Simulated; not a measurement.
# Ba2NaYO6, r2SCAN: a self-consistent calculation at fixed positions

Program: an electronic-structure code (development build), plane waves with its own PAW datasets. The cell is a known structure type with other elements put in, then strained and with its atoms displaced. It was generated, and needn't be a real material.

## Input

Lengths are in Å, energies in eV and positions fractional. Keys for the starting density, mixing and convergence are left out.

```yaml
crystal:
  lattice:
    - [0.041506, 4.273069, 4.271287]
    - [4.23943, 0.105385, 4.207407]
    - [4.307266, 4.277026, 0.037549]
  atoms:
    - { symbol: Ba, position: [0.234426, 0.248123, 0.273961] }
    - { symbol: Ba, position: [0.748363, 0.760271, 0.726329] }
    - { symbol: Na, position: [0.990224, 0.99431, 0.009987] }
    - { symbol: "Y", position: [0.479965, 0.509233, 0.506695] }
    - { symbol: O, position: [0.759054, 0.247562, 0.243906] }
    - { symbol: O, position: [0.244444, 0.748272, 0.251462] }
    - { symbol: O, position: [0.232402, 0.744525, 0.772799] }
    - { symbol: O, position: [0.742279, 0.273554, 0.757982] }
    - { symbol: O, position: [0.262861, 0.224503, 0.759794] }
    - { symbol: O, position: [0.746152, 0.757656, 0.240372] }
kpoints:
  mp_grid: { grid: [4, 4, 4], shift: [0.0, 0.5, 0.0] }
magnetization:
  spin_polarized: false
scf:
  occupations: { method: fermi_dirac }
  lower_state_search: "off"
hamiltonian:
  pseudopotentials: { kind: paw }
  xc: r2scan
basis:
  ecutwfc: 500
```

## Result

- Free energy: -20691.5523 eV per cell, -2069.1552 eV per atom (its zero depends on the PAW datasets)
- Energy extrapolated to zero smearing: -20691.3113 eV per cell
- Valence electrons: 76
- k-points at the start of the run: 32
- Spin: not polarised

Electrons near each atom are the smooth valence density's integral over a sphere (radii in Å: Ba 1.40, Na 1.40, Y 1.40, O 0.95). The spheres may overlap, only waves up to 11 Å⁻¹ are summed, and the values aren't ionic charges.

| Atom | Electrons |
|---|---|
| Ba 1 | 7.33 |
| Ba 2 | 7.34 |
| Na 3 | 9.24 |
| Y 4 | 9.49 |
| O 5 | 5.51 |
| O 6 | 5.56 |
| O 7 | 5.54 |
| O 8 | 5.52 |
| O 9 | 5.54 |
| O 10 | 5.53 |

Long-wave Fourier components of the smooth valence density, as its integral over the cell times exp(-iG·r), in electrons:

| h k l | d, Å | Re | Im |
|---|---|---|---|
| 1 1 1 | 4.957 | 1.65 | 0.02 |
| 0 0 1 | 4.898 | -0.05 | -0.21 |
| 1 0 0 | 4.893 | 0.79 | -0.46 |
| 0 1 0 | 4.795 | 0.63 | 0.86 |
| 0 1 1 | 4.252 | 14.2 | -0.78 |
| 1 0 1 | 4.220 | 14.3 | -0.70 |
| 1 1 0 | 4.220 | 14.2 | 0.88 |
| 1 1 2 | 3.035 | 9.97 | 1.41 |
| 2 1 1 | 3.021 | 9.88 | 2.40 |
| 1 0 -1 | 3.005 | 9.75 | 2.28 |
| 1 2 1 | 2.985 | 9.62 | -1.77 |
| 1 -1 0 | 2.957 | 9.48 | -0.08 |
| 0 1 -1 | 2.949 | 9.49 | 0.94 |
| 2 1 2 | 2.580 | -0.78 | -0.28 |

This state isn't known to be the ground state.
